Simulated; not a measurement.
# MgBr2O2H4, PBE: a self-consistent calculation at fixed positions

Program: an electronic-structure code (development build), plane waves with its own PAW datasets. The cell is a known structure type with other elements put in, then strained and with its atoms displaced. It was generated, and needn't be a real material.

## Input

Lengths are in Å, energies in eV and positions fractional. Keys for the starting density, mixing and convergence are left out.

```yaml
crystal:
  lattice:
    - [4.080652, 4.613067, -0.029606]
    - [3.921128, -4.474861, -0.032495]
    - [0.616898, 0.008918, -3.7966]
  atoms:
    - { symbol: Mg, position: [0.998892, 0.993928, 0.012486], spin: 0.1111 }
    - { symbol: Br, position: [0.229498, 0.225371, 0.437425], spin: 0.1111 }
    - { symbol: Br, position: [0.750178, 0.761739, 0.560038], spin: 0.1111 }
    - { symbol: O, position: [0.231858, 0.761234, 0.982352], spin: 0.1111 }
    - { symbol: O, position: [0.774209, 0.230413, 0.977563], spin: 0.1111 }
    - { symbol: H, position: [0.410717, 0.817061, 0.964153], spin: 0.1111 }
    - { symbol: H, position: [0.216565, 0.584441, 0.008747], spin: 0.1111 }
    - { symbol: H, position: [0.591681, 0.212671, 0.015971], spin: 0.1111 }
    - { symbol: H, position: [0.812173, 0.409961, 0.975555], spin: 0.1111 }
kpoints:
  mp_grid: { grid: [3, 3, 5], shift: [0.0, 0.5, 0.0] }
magnetization:
  spin_polarized: true
scf:
  occupations: { method: fermi_dirac, width: 0.0504 }
hamiltonian:
  pseudopotentials: { kind: paw }
  xc: pbe
basis:
  ecutwfc: 420
total_charge: 1.0
```

## Result

- Free energy: -8693.9066 eV per cell, -965.9896 eV per atom (its zero depends on the PAW datasets)
- Energy extrapolated to zero smearing: -8693.8794 eV per cell
- Valence electrons: 39
- k-points at the start of the run: 23
- Spin: collinear
- Total spin moment of the cell: about 1.0 μB

Electrons near each atom are the smooth valence density's integral over a sphere (radii in Å: Mg 1.40, Br 1.40, O 0.95, H 0.66). The spheres may overlap, only waves up to 11 Å⁻¹ are summed, and the values aren't ionic charges. The spin moments are the program's own, from other spheres that don't overlap.

| Atom | Electrons | Spin moment, μB |
|---|---|---|
| Mg 1 | 9.00 | 0.00 |
| Br 2 | 5.93 | 0.26 |
| Br 3 | 5.91 | 0.28 |
| O 4 | 5.80 | 0.04 |
| O 5 | 5.77 | 0.04 |
| H 6 | 0.74 | 0.00 |
| H 7 | 0.87 | 0.00 |
| H 8 | 0.73 | 0.00 |
| H 9 | 0.82 | 0.00 |

Long-wave Fourier components of the smooth valence density, as its integral over the cell times exp(-iG·r), in electrons:

| h k l | d, Å | Re | Im |
|---|---|---|---|
| 1 0 0 | 6.059 | 10.2 | 0.04 |
| 0 1 0 | 5.855 | 10.2 | 0.35 |
| 1 -1 0 | 4.542 | 5.11 | 0.46 |
| 1 1 0 | 3.942 | 10.7 | -0.49 |
| 0 0 1 | 3.792 | 12.3 | 0.71 |
| 1 0 1 | 3.417 | 4.89 | -0.69 |
| 0 1 1 | 3.382 | 4.46 | -0.37 |
| 1 0 -1 | 3.043 | 9.66 | 0.53 |
| 2 0 0 | 3.029 | -7.75 | -0.16 |
| 0 1 -1 | 3.015 | 8.82 | 0.78 |
| 1 1 1 | 2.996 | 21.3 | 1.43 |
| 0 2 0 | 2.928 | -7.35 | -0.21 |
| 1 -1 -1 | 2.912 | -7.52 | 1.82 |
| 1 -1 1 | 2.909 | -7.95 | -1.69 |

This state isn't known to be the ground state.
